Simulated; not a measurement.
# K2Se2F8, PBE: a self-consistent calculation at fixed positions

Program: an electronic-structure code (development build), plane waves with its own PAW datasets. The cell is a known structure type with other elements put in, at an estimated volume. It was generated, and needn't be a real material.

## Input

Lengths are in Å, energies in eV and positions fractional. Keys for the starting density, mixing and convergence are left out.

```yaml
crystal:
  lattice:
    - [4.264015, 0.0, 0.0]
    - [2.132007, -7.496679, 0.0]
    - [0.0, 0.0, -6.01502]
  atoms:
    - { symbol: K, position: [0.85167, 0.29666, 0.4638] }
    - { symbol: K, position: [0.14833, 0.70334, 0.9638] }
    - { symbol: Se, position: [0.41428, 0.17144, 0.0] }
    - { symbol: Se, position: [0.58572, 0.82856, 0.5] }
    - { symbol: F, position: [0.3044, 0.3912, 0.1947] }
    - { symbol: F, position: [0.6956, 0.6088, 0.6947] }
    - { symbol: F, position: [0.3346, 0.3308, 0.7347] }
    - { symbol: F, position: [0.6654, 0.6692, 0.2347] }
    - { symbol: F, position: [0.475, 0.05, 0.3105] }
    - { symbol: F, position: [0.525, 0.95, 0.8105] }
    - { symbol: F, position: [0.9212, 0.1576, 0.0079] }
    - { symbol: F, position: [0.0788, 0.8424, 0.5079] }
kpoints:
  mp_grid: { grid: [5, 3, 3], shift: [0.0, 0.5, 0.0] }
magnetization:
  spin_polarized: false
scf:
  occupations: { method: fermi_dirac }
  lower_state_search: "off"
hamiltonian:
  pseudopotentials: { kind: paw }
  xc: pbe
basis:
  ecutwfc: 420
```

## Result

- Free energy: -20479.8950 eV per cell, -1706.6579 eV per atom (its zero depends on the PAW datasets)
- Energy extrapolated to zero smearing: -20479.8443 eV per cell
- Valence electrons: 106
- k-points at the start of the run: 16
- Spin: not polarised

Electrons near each atom are the smooth valence density's integral over a sphere (radii in Å: K 1.40, Se 1.40, F 0.96). The spheres may overlap, only waves up to 11 Å⁻¹ are summed, and the values aren't ionic charges.

| Atom | Electrons |
|---|---|
| K 1 | 7.83 |
| K 2 | 7.83 |
| Se 3 | 15.01 |
| Se 4 | 15.01 |
| F 5 | 6.65 |
| F 6 | 6.65 |
| F 7 | 6.65 |
| F 8 | 6.65 |
| F 9 | 6.70 |
| F 10 | 6.70 |
| F 11 | 6.65 |
| F 12 | 6.65 |

Long-wave Fourier components of the smooth valence density, as its integral over the cell times exp(-iG·r), in electrons:

| h k l | d, Å | Re | Im |
|---|---|---|---|
| 0 1 0 | 7.497 | 12.4 | 0.00 |
| 0 1 1 | 4.691 | -3.60 | -21.2 |
| 0 1 -1 | 4.691 | 3.60 | -21.2 |
| 1 0 0 | 4.101 | -25.4 | 0.00 |
| 1 1 0 | 4.101 | -25.4 | 0.00 |
| 0 2 0 | 3.748 | -22.2 | 0.00 |
| 1 0 1 | 3.389 | 0.29 | -16.9 |
| 1 0 -1 | 3.389 | -0.29 | -16.9 |
| 1 1 1 | 3.389 | -0.29 | 16.9 |
| 1 1 -1 | 3.389 | 0.29 | 16.9 |
| 1 2 0 | 3.244 | 2.80 | 0.00 |
| 1 -1 0 | 3.244 | 2.80 | 0.00 |
| 0 2 1 | 3.181 | -4.48 | -29.2 |
| 0 2 -1 | 3.181 | 4.48 | -29.2 |

This state isn't known to be the ground state.
